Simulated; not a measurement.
# Te2Cu3O6Br2, PBE: a self-consistent calculation at fixed positions

Program: an electronic-structure code (development build), plane waves with its own PAW datasets. The cell is a slab in vacuum. It was generated, and needn't be a real material.

## Input

Lengths are in Å, energies in eV and positions fractional. Keys for the starting density, mixing and convergence are left out.

```yaml
crystal:
  lattice:
    - [8.714066, 0.0, 0.0]
    - [-0.067867, 5.462874, 0.0]
    - [0.0, 0.0, 21.98747026]
  atoms:
    - { symbol: Te, position: [0.264684, 0.690725, 0.40310263] }
    - { symbol: Te, position: [0.834812, 0.40714, 0.4447522] }
    - { symbol: Cu, position: [0.449241, 0.209533, 0.47609618] }
    - { symbol: Cu, position: [0.892557, 0.291567, 0.59851316] }
    - { symbol: O, position: [0.544436, 0.030782, 0.54053716] }
    - { symbol: O, position: [0.681914, 0.71924, 0.44914102] }
    - { symbol: O, position: [0.787944, 0.467014, 0.53927582] }
    - { symbol: O, position: [0.395813, 0.41398, 0.40148684] }
    - { symbol: Cu, position: [0.677664, 0.741435, 0.53266822] }
    - { symbol: O, position: [0.681106, 0.230478, 0.4276651] }
    - { symbol: O, position: [0.394317, 0.918746, 0.42660777] }
    - { symbol: Br, position: [0.316178, 0.494019, 0.54957959] }
    - { symbol: Br, position: [0.012553, 0.016745, 0.51012353] }
kpoints:
  mp_grid: { grid: [2, 4, 1], shift: [0.5, 0.0, 0.0] }
magnetization:
  spin_polarized: false
scf:
  occupations: { method: fermi_dirac }
hamiltonian:
  pseudopotentials: { kind: paw }
  xc: pbe
basis:
  ecutwfc: 420
```

## Result

- Free energy: -42792.7806 eV per cell, -3291.7524 eV per atom (its zero depends on the PAW datasets)
- Energy extrapolated to zero smearing: -42792.6348 eV per cell
- Valence electrons: 139
- k-points at the start of the run: 4
- Spin: not polarised

Electrons near each atom are the smooth valence density's integral over a sphere (radii in Å: Te 1.40, Cu 1.40, O 0.95, Br 1.40). The spheres may overlap, only waves up to 11 Å⁻¹ are summed, and the values aren't ionic charges.

| Atom | Electrons |
|---|---|
| Te 1 | 14.64 |
| Te 2 | 14.70 |
| Cu 3 | 18.61 |
| Cu 4 | 18.27 |
| O 5 | 5.43 |
| O 6 | 5.49 |
| O 7 | 5.67 |
| O 8 | 5.59 |
| Cu 9 | 19.05 |
| O 10 | 5.79 |
| O 11 | 5.74 |
| Br 12 | 5.96 |
| Br 13 | 5.99 |

Long-wave Fourier components of the smooth valence density, as its integral over the cell times exp(-iG·r), in electrons:

| h k l | d, Å | Re | Im |
|---|---|---|---|
| 0 0 1 | 21.988 | -127 | -7.54 |
| 0 0 2 | 10.994 | 93.8 | 12.6 |
| 1 0 0 | 8.713 | -20.0 | 24.4 |
| 1 0 1 | 8.101 | 6.10 | -11.6 |
| 1 0 -1 | 8.101 | 34.5 | -36.7 |
| 0 0 3 | 7.329 | -51.4 | -13.7 |
| 1 0 2 | 6.829 | 1.75 | 2.65 |
| 1 0 -2 | 6.829 | -43.6 | 43.1 |
| 1 0 3 | 5.609 | -1.55 | 0.55 |
| 1 0 -3 | 5.609 | 43.6 | -40.2 |
| 0 0 4 | 5.497 | 12.1 | 11.2 |
| 0 1 0 | 5.463 | -16.8 | -14.4 |
| 0 1 1 | 5.302 | 21.3 | 14.9 |
| 0 1 -1 | 5.302 | 6.30 | 10.3 |

This state isn't known to be the ground state.
